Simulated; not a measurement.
# F11Hf2ReNa, r2SCAN: a self-consistent calculation at fixed positions

Program: an electronic-structure code (development build), plane waves with its own PAW datasets. The cell is a known structure type with other elements put in, at an estimated volume. It was generated, and needn't be a real material.

## Input

Lengths are in Å, energies in eV and positions fractional. Keys for the starting density, mixing and convergence are left out.

```yaml
crystal:
  lattice:
    - [4.571437, 3.393558, 0.0]
    - [4.571437, -3.393558, 0.0]
    - [3.417527, 0.0, -6.976038]
  atoms:
    - { symbol: F, position: [0.26589, 0.26589, 0.89111] }
    - { symbol: F, position: [0.73411, 0.73411, 0.10889] }
    - { symbol: Hf, position: [0.50282, 0.50282, 0.7662] }
    - { symbol: Hf, position: [0.49718, 0.49718, 0.2338] }
    - { symbol: Re, position: [0.0, 0.0, 0.5] }
    - { symbol: F, position: [0.5, 0.5, 0.5] }
    - { symbol: F, position: [0.22143, 0.80249, 0.69197] }
    - { symbol: F, position: [0.19751, 0.77857, 0.30803] }
    - { symbol: F, position: [0.77857, 0.19751, 0.30803] }
    - { symbol: F, position: [0.80249, 0.22143, 0.69197] }
    - { symbol: F, position: [0.33117, 0.66883, 0.0] }
    - { symbol: F, position: [0.66883, 0.33117, 0.0] }
    - { symbol: Na, position: [0.0, 0.0, 0.0] }
    - { symbol: F, position: [0.25288, 0.25288, 0.35132] }
    - { symbol: F, position: [0.74712, 0.74712, 0.64868] }
kpoints:
  mp_grid: { grid: [4, 4, 3], shift: [0.0, 0.0, 0.0] }
magnetization:
  spin_polarized: false
scf:
  occupations: { method: fermi_dirac }
  lower_state_search: "off"
hamiltonian:
  pseudopotentials: { kind: paw }
  xc: r2scan
basis:
  ecutwfc: 500
```

## Result

- Free energy: -52759.2907 eV per cell, -3517.2860 eV per atom (its zero depends on the PAW datasets)
- Energy extrapolated to zero smearing: -52759.1655 eV per cell
- Valence electrons: 153
- k-points at the start of the run: 17
- Spin: not polarised

Electrons near each atom are the smooth valence density's integral over a sphere (radii in Å: F 0.96, Hf 1.40, Re 1.40, Na 1.40). The spheres may overlap, only waves up to 11 Å⁻¹ are summed, and the values aren't ionic charges.

| Atom | Electrons |
|---|---|
| F 1 | 6.78 |
| F 2 | 6.78 |
| Hf 3 | 24.36 |
| Hf 4 | 24.36 |
| Re 5 | 13.67 |
| F 6 | 6.81 |
| F 7 | 6.79 |
| F 8 | 6.79 |
| F 9 | 6.79 |
| F 10 | 6.79 |
| F 11 | 6.80 |
| F 12 | 6.80 |
| Na 13 | 8.38 |
| F 14 | 6.80 |
| F 15 | 6.80 |

Long-wave Fourier components of the smooth valence density, as its integral over the cell times exp(-iG·r), in electrons:

| h k l | d, Å | Re | Im |
|---|---|---|---|
| 0 0 1 | 6.976 | -0.49 | 0.00 |
| 0 1 0 | 5.231 | -31.9 | 0.00 |
| 1 0 0 | 5.231 | -31.9 | 0.00 |
| 0 1 1 | 4.895 | -13.8 | 0.00 |
| 1 0 1 | 4.895 | -13.8 | 0.00 |
| 1 1 1 | 4.510 | -0.33 | 0.00 |
| 1 1 0 | 4.105 | 76.8 | 0.00 |
| 0 1 -1 | 3.715 | -7.16 | 0.00 |
| 1 0 -1 | 3.715 | -7.16 | 0.00 |
| 1 1 2 | 3.534 | -23.8 | 0.00 |
| 0 0 2 | 3.488 | -21.2 | 0.00 |
| 1 -1 0 | 3.394 | 55.9 | 0.00 |
| 0 1 2 | 3.371 | 58.3 | 0.00 |
| 1 0 2 | 3.371 | 58.3 | 0.00 |

This state isn't known to be the ground state.
